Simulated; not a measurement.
# Ba2Au4S4, PBE: a self-consistent calculation at fixed positions

Program: an electronic-structure code (development build), plane waves with its own PAW datasets. The cell is a crystal's, with a point defect. It was generated, and needn't be a real material.

## Input

Lengths are in Å, energies in eV and positions fractional. Keys for the starting density, mixing and convergence are left out.

```yaml
crystal:
  lattice:
    - [-0.046163, 6.323995, -0.00322]
    - [6.476093, -0.046163, -0.072839]
    - [3.287848, 3.142138, -6.143931]
  atoms:
    - { symbol: Ba, position: [0.360727, 0.597349, 0.793161] }
    - { symbol: Ba, position: [0.632848, 0.419602, 0.240161] }
    - { symbol: Au, position: [0.99399, 0.493821, 0.500311] }
    - { symbol: Au, position: [0.484399, 0.992502, 0.021782] }
    - { symbol: S, position: [0.010201, 0.999024, 0.488067] }
    - { symbol: Au, position: [0.033273, 0.976881, 0.987515] }
    - { symbol: S, position: [0.149512, 0.411839, 0.214362] }
    - { symbol: S, position: [0.356351, 0.133353, 0.724551] }
    - { symbol: S, position: [0.872185, 0.611387, 0.745482] }
    - { symbol: Au, position: [0.634074, 0.894351, 0.250866] }
kpoints:
  mp_grid: { grid: [3, 3, 3], shift: [0.5, 0.5, 0.5] }
magnetization:
  spin_polarized: true
scf:
  occupations: { method: fermi_dirac, width: 0.0354 }
hamiltonian:
  pseudopotentials: { kind: paw }
  xc: pbe
total_charge: -1
basis:
  ecutwfc: 420
```

## Result

- Free energy: -68095.8768 eV per cell, -6809.5877 eV per atom (its zero depends on the PAW datasets)
- Energy extrapolated to zero smearing: -68095.8687 eV per cell
- Valence electrons: 121
- k-points at the start of the run: 14
- Spin: collinear, with every site's spin moment under 0.01 μB

Electrons near each atom are the smooth valence density's integral over a sphere (radii in Å: Ba 1.40, Au 1.40, S 1.32). The spheres may overlap, only waves up to 11 Å⁻¹ are summed, and the values aren't ionic charges.

| Atom | Electrons |
|---|---|
| Ba 1 | 7.49 |
| Ba 2 | 7.43 |
| Au 3 | 18.07 |
| Au 4 | 18.20 |
| S 5 | 5.22 |
| Au 6 | 18.38 |
| S 7 | 5.59 |
| S 8 | 5.89 |
| S 9 | 5.63 |
| Au 10 | 18.40 |

Long-wave Fourier components of the smooth valence density, as its integral over the cell times exp(-iG·r), in electrons:

| h k l | d, Å | Re | Im |
|---|---|---|---|
| 0 0 1 | 6.105 | 14.1 | -13.3 |
| 0 1 1 | 5.776 | 41.6 | -5.72 |
| 0 1 0 | 5.666 | 17.6 | 10.3 |
| 1 0 1 | 5.618 | -2.77 | 5.19 |
| 1 0 0 | 5.612 | 4.02 | 3.15 |
| 1 -1 0 | 4.557 | -10.9 | 4.85 |
| 1 1 1 | 4.491 | 14.3 | 12.2 |
| 1 -1 -1 | 3.679 | -5.57 | -6.13 |
| 1 1 2 | 3.647 | 4.25 | 4.19 |
| 1 -1 1 | 3.625 | 24.1 | 0.54 |
| 1 1 0 | 3.589 | -24.2 | -1.13 |
| 0 1 2 | 3.482 | 11.6 | -6.01 |
| 1 0 2 | 3.424 | 28.0 | -6.67 |
| 1 0 -1 | 3.420 | -29.9 | -15.0 |

This state isn't known to be the ground state.
